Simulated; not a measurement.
# NaBi3, PBE: a self-consistent calculation at fixed positions

Program: an electronic-structure code (development build), plane waves with its own PAW datasets. The cell is a known structure type with other elements put in, then strained and with its atoms displaced. It was generated, and needn't be a real material.

## Input

Lengths are in Å, energies in eV and positions fractional. Keys for the starting density, mixing and convergence are left out.

```yaml
crystal:
  lattice:
    - [4.946811, 0.002156, 0.002523]
    - [0.002156, 4.946492, 0.001345]
    - [0.002523, 0.001345, 4.941901]
  atoms:
    - { symbol: Na, position: [0.002617, 0.021179, 0.981252] }
    - { symbol: Bi, position: [0.008424, 0.517354, 0.497492] }
    - { symbol: Bi, position: [0.494833, 0.991243, 0.473556] }
    - { symbol: Bi, position: [0.524259, 0.507128, 0.991774] }
kpoints:
  mp_grid: { grid: [4, 4, 4], shift: [0.0, 0.0, 0.0] }
magnetization:
  spin_polarized: false
scf:
  occupations: { method: fermi_dirac }
  lower_state_search: "off"
hamiltonian:
  pseudopotentials: { kind: paw }
  xc: pbe
basis:
  ecutwfc: 420
```

## Result

- Free energy: -38676.5027 eV per cell, -9669.1257 eV per atom (its zero depends on the PAW datasets)
- Energy extrapolated to zero smearing: -38676.4456 eV per cell
- Valence electrons: 54
- k-points at the start of the run: 36
- Spin: not polarised

Electrons near each atom are the smooth valence density's integral over a sphere (radii in Å: Na 1.40, Bi 1.40). The spheres may overlap, only waves up to 11 Å⁻¹ are summed, and the values aren't ionic charges.

| Atom | Electrons |
|---|---|
| Na 1 | 8.24 |
| Bi 2 | 12.77 |
| Bi 3 | 12.76 |
| Bi 4 | 12.77 |

Long-wave Fourier components of the smooth valence density, as its integral over the cell times exp(-iG·r), in electrons:

| h k l | d, Å | Re | Im |
|---|---|---|---|
| 1 0 0 | 4.947 | -3.63 | 0.64 |
| 0 1 0 | 4.947 | -3.76 | 1.36 |
| 0 0 1 | 4.942 | -3.65 | -0.57 |
| 1 1 0 | 3.499 | -2.27 | -2.16 |
| 1 0 1 | 3.498 | -2.33 | 3.78 |
| 0 1 1 | 3.497 | -1.98 | -3.03 |
| 1 -1 0 | 3.496 | -2.25 | -0.47 |
| 0 1 -1 | 3.495 | -2.35 | -0.98 |
| 1 0 -1 | 3.494 | -2.10 | 0.33 |
| 1 1 1 | 2.857 | 28.4 | -0.51 |
| 1 -1 1 | 2.855 | 28.5 | 2.70 |
| 1 1 -1 | 2.854 | 28.2 | -5.45 |
| 1 -1 -1 | 2.854 | 28.5 | -2.27 |
| 2 0 0 | 2.473 | 24.3 | -2.30 |

This state isn't known to be the ground state.
